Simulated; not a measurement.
# TlCs2As6Sb, a composed functional: a self-consistent calculation at fixed positions

Program: an electronic-structure code (development build), plane waves with its own PAW datasets. The cell is a known structure type with other elements put in, at an estimated volume. It was generated, and needn't be a real material.

## Input

Lengths are in Å, energies in eV and positions fractional. Keys for the starting density, mixing and convergence are left out.

```yaml
crystal:
  lattice:
    - [0.0, 5.288107, 5.288107]
    - [5.288107, 0.0, 5.288107]
    - [5.288107, 5.288107, 0.0]
  atoms:
    - { symbol: Tl, position: [0.5, 0.5, 0.5] }
    - { symbol: Cs, position: [0.25, 0.25, 0.25] }
    - { symbol: Cs, position: [0.75, 0.75, 0.75] }
    - { symbol: As, position: [0.77, 0.23, 0.23] }
    - { symbol: As, position: [0.23, 0.77, 0.23] }
    - { symbol: As, position: [0.23, 0.77, 0.77] }
    - { symbol: As, position: [0.77, 0.23, 0.77] }
    - { symbol: As, position: [0.23, 0.23, 0.77] }
    - { symbol: As, position: [0.77, 0.77, 0.23] }
    - { symbol: Sb, position: [0.0, 0.0, 0.0] }
kpoints:
  mp_grid: { grid: [3, 3, 3], shift: [0.0, 0.0, 0.0] }
magnetization:
  spin_polarized: false
scf:
  occupations: { method: fermi_dirac }
  lower_state_search: "off"
hamiltonian:
  pseudopotentials: { kind: paw }
  xc: { exchange: { rpbe: 0.35, b88: 0.65 }, correlation: lyp }
basis:
  ecutwfc: 420
```

## Result

- Free energy: -58511.9988 eV per cell, -5851.1999 eV per atom (its zero depends on the PAW datasets)
- Energy extrapolated to zero smearing: -58511.8189 eV per cell
- Valence electrons: 136
- k-points at the start of the run: 4
- Spin: not polarised

Electrons near each atom are the smooth valence density's integral over a sphere (radii in Å: Tl 1.40, Cs 1.40, As 1.40, Sb 1.40). The spheres may overlap, only waves up to 11 Å⁻¹ are summed, and the values aren't ionic charges.

| Atom | Electrons |
|---|---|
| Tl 1 | 11.32 |
| Cs 2 | 6.72 |
| Cs 3 | 6.72 |
| As 4 | 13.96 |
| As 5 | 13.96 |
| As 6 | 13.96 |
| As 7 | 13.96 |
| As 8 | 13.96 |
| As 9 | 13.96 |
| Sb 10 | 13.76 |

Long-wave Fourier components of the smooth valence density, as its integral over the cell times exp(-iG·r), in electrons:

| h k l | d, Å | Re | Im |
|---|---|---|---|
| 0 0 1 | 6.106 | 12.0 | 0.00 |
| 0 1 0 | 6.106 | 12.0 | 0.00 |
| 1 0 0 | 6.106 | 12.0 | 0.00 |
| 1 1 1 | 6.106 | 12.0 | 0.00 |
| 0 1 1 | 5.288 | 37.0 | 0.00 |
| 1 0 1 | 5.288 | 37.0 | 0.00 |
| 1 1 0 | 5.288 | 37.0 | 0.00 |
| 1 1 2 | 3.739 | 5.91 | 0.00 |
| 1 2 1 | 3.739 | 5.91 | 0.00 |
| 1 -1 0 | 3.739 | 5.91 | 0.00 |
| 2 1 1 | 3.739 | 5.91 | 0.00 |
| 0 1 -1 | 3.739 | 5.91 | 0.00 |
| 1 0 -1 | 3.739 | 5.91 | 0.00 |
| 1 2 0 | 3.189 | -0.56 | 0.00 |

This state isn't known to be the ground state.
